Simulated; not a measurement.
# Ru3LuB2, a composed functional: a self-consistent calculation at fixed positions

Program: an electronic-structure code (development build), plane waves with its own PAW datasets. The cell matches entry 4331427 of the Crystallography Open Database, at 0.982 times its volume per atom.

## Input

Lengths are in Å, energies in eV and positions fractional. Keys for the starting density, mixing and convergence are left out.

```yaml
crystal:
  lattice:
    - [2.70274, 4.681282, 0.0]
    - [-2.70274, 4.681282, 0.0]
    - [0.0, 0.0, 2.997413]
  atoms:
    - { symbol: Ru, position: [0.5, 0.5, 0.5] }
    - { symbol: Ru, position: [0.5, 0.0, 0.5] }
    - { symbol: Ru, position: [0.0, 0.5, 0.5] }
    - { symbol: Lu, position: [0.0, 0.0, 0.0] }
    - { symbol: B, position: [0.3333, 0.3334, 0.0] }
    - { symbol: B, position: [0.6666, 0.6667, 0.0] }
kpoints:
  mp_grid: { grid: [2, 2, 4], shift: [0, 0, 0] }
magnetization:
  spin_polarized: false
scf:
  occupations: { method: fermi_dirac }
hamiltonian:
  pseudopotentials: { kind: paw }
  xc: { preset: r2scan0, exx: 0.251 }
basis:
  ecutwfc: 500
```

## Result

The hybrid ran on the mesh above. Its free energy and density were then corrected to a 4×4×6 mesh, by adding the change that an r2SCAN run showed between the two meshes.

- Free energy: -32722.8399 eV per cell, -5453.8066 eV per atom (its zero depends on the PAW datasets)
- Valence electrons: 79
- k-points at the start of the run: 9
- Spin: not polarised

Electrons near each atom are the smooth valence density's integral over a sphere (radii in Å: Ru 1.40, Lu 1.40, B 1.15). The spheres may overlap, only waves up to 11 Å⁻¹ are summed, and the values aren't ionic charges.

| Atom | Electrons |
|---|---|
| Ru 1 | 15.68 |
| Ru 2 | 15.68 |
| Ru 3 | 15.68 |
| Lu 4 | 22.89 |
| B 5 | 3.23 |
| B 6 | 3.23 |

Long-wave Fourier components of the smooth valence density, as its integral over the cell times exp(-iG·r), in electrons:

| h k l | d, Å | Re | Im |
|---|---|---|---|
| 0 1 0 | 4.681 | 5.83 | 0.00 |
| 1 0 0 | 4.681 | 5.83 | 0.00 |
| 1 1 0 | 4.681 | 5.83 | 0.00 |
| 0 0 1 | 2.997 | -9.05 | 0.00 |
| 1 -1 0 | 2.703 | 9.43 | 0.00 |
| 1 2 0 | 2.703 | 9.43 | 0.00 |
| 2 1 0 | 2.703 | 9.43 | 0.00 |
| 0 1 1 | 2.524 | 22.4 | 0.00 |
| 0 1 -1 | 2.524 | 22.4 | 0.00 |
| 1 0 1 | 2.524 | 22.4 | 0.00 |
| 1 0 -1 | 2.524 | 22.4 | 0.00 |
| 1 1 1 | 2.524 | 22.4 | 0.00 |
| 1 1 -1 | 2.524 | 22.4 | 0.00 |
| 0 2 0 | 2.341 | 35.4 | 0.00 |

This state isn't known to be the ground state.
